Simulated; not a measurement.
# Al2Ag2Te4, a composed functional: a self-consistent calculation at fixed positions

Program: an electronic-structure code (development build), plane waves with its own PAW datasets. The cell is strained, with displaced atoms. It was generated, and needn't be a real material.

## Input

Lengths are in Å, energies in eV and positions fractional. Keys for the starting density, mixing and convergence are left out.

```yaml
crystal:
  lattice:
    - [0.010633, 6.2718, 0.036895]
    - [6.247641, 0.010633, 0.059713]
    - [3.073038, 3.106554, -5.813561]
  atoms:
    - { symbol: Al, position: [0.464653, 0.527857, 0.975771] }
    - { symbol: Al, position: [0.197413, 0.747747, 0.503166] }
    - { symbol: Ag, position: [0.038319, 0.010325, 0.934972] }
    - { symbol: Ag, position: [0.769371, 0.225468, 0.46595] }
    - { symbol: Te, position: [0.412292, 0.406515, 0.746043] }
    - { symbol: Te, position: [0.570837, 0.099047, 0.297077] }
    - { symbol: Te, position: [0.853871, 0.859207, 0.775387] }
    - { symbol: Te, position: [0.204956, 0.626865, 0.203822] }
kpoints:
  mp_grid: { grid: [2, 2, 2], shift: [0, 0, 0] }
magnetization:
  spin_polarized: false
scf:
  occupations: { method: methfessel_paxton, width: 0.0412 }
hamiltonian:
  pseudopotentials: { kind: paw }
  xc:
    exchange: pbe
    correlation: pbe
    exx: { coeff: 0.167, omega: 0.15 }
basis:
  ecutwfc: 420
```

## Result

The hybrid ran on the mesh above. Its free energy and density were then corrected to a 3×3×3 mesh, by adding the change that a PBE run showed between the two meshes.

- Free energy: -44191.4561 eV per cell, -5523.9320 eV per atom (its zero depends on the PAW datasets)
- Valence electrons: 108
- k-points at the start of the run: 8
- Spin: not polarised

Electrons near each atom are the smooth valence density's integral over a sphere (radii in Å: Al 1.40, Ag 1.40, Te 1.40). The spheres may overlap, only waves up to 11 Å⁻¹ are summed, and the values aren't ionic charges.

| Atom | Electrons |
|---|---|
| Al 1 | 2.90 |
| Al 2 | 2.01 |
| Ag 3 | 18.17 |
| Ag 4 | 18.21 |
| Te 5 | 14.34 |
| Te 6 | 14.27 |
| Te 7 | 14.40 |
| Te 8 | 14.50 |

Long-wave Fourier components of the smooth valence density, as the integral over the cell of the density times exp(-iG·r), in electrons:

| h k l | d, Å | Re | Im |
|---|---|---|---|
| 0 0 1 | 5.861 | 0.77 | 4.34 |
| 0 1 0 | 5.557 | 16.3 | -10.8 |
| 1 0 0 | 5.557 | 5.27 | 7.06 |
| 1 0 1 | 5.503 | 11.7 | -11.6 |
| 0 1 1 | 5.470 | 2.51 | 22.0 |
| 1 1 1 | 4.433 | 0.99 | 1.54 |
| 1 -1 0 | 4.419 | 1.97 | 5.20 |
| 1 1 0 | 3.573 | 31.3 | 35.7 |
| 1 -1 1 | 3.537 | 34.0 | 45.5 |
| 1 -1 -1 | 3.519 | 24.2 | -52.1 |
| 1 1 2 | 3.499 | 21.0 | -28.2 |
| 0 1 -1 | 3.341 | 9.74 | 15.4 |
| 1 0 -1 | 3.334 | 18.1 | -26.8 |
| 1 0 2 | 3.299 | 4.29 | 17.1 |

This state isn't known to be the ground state.
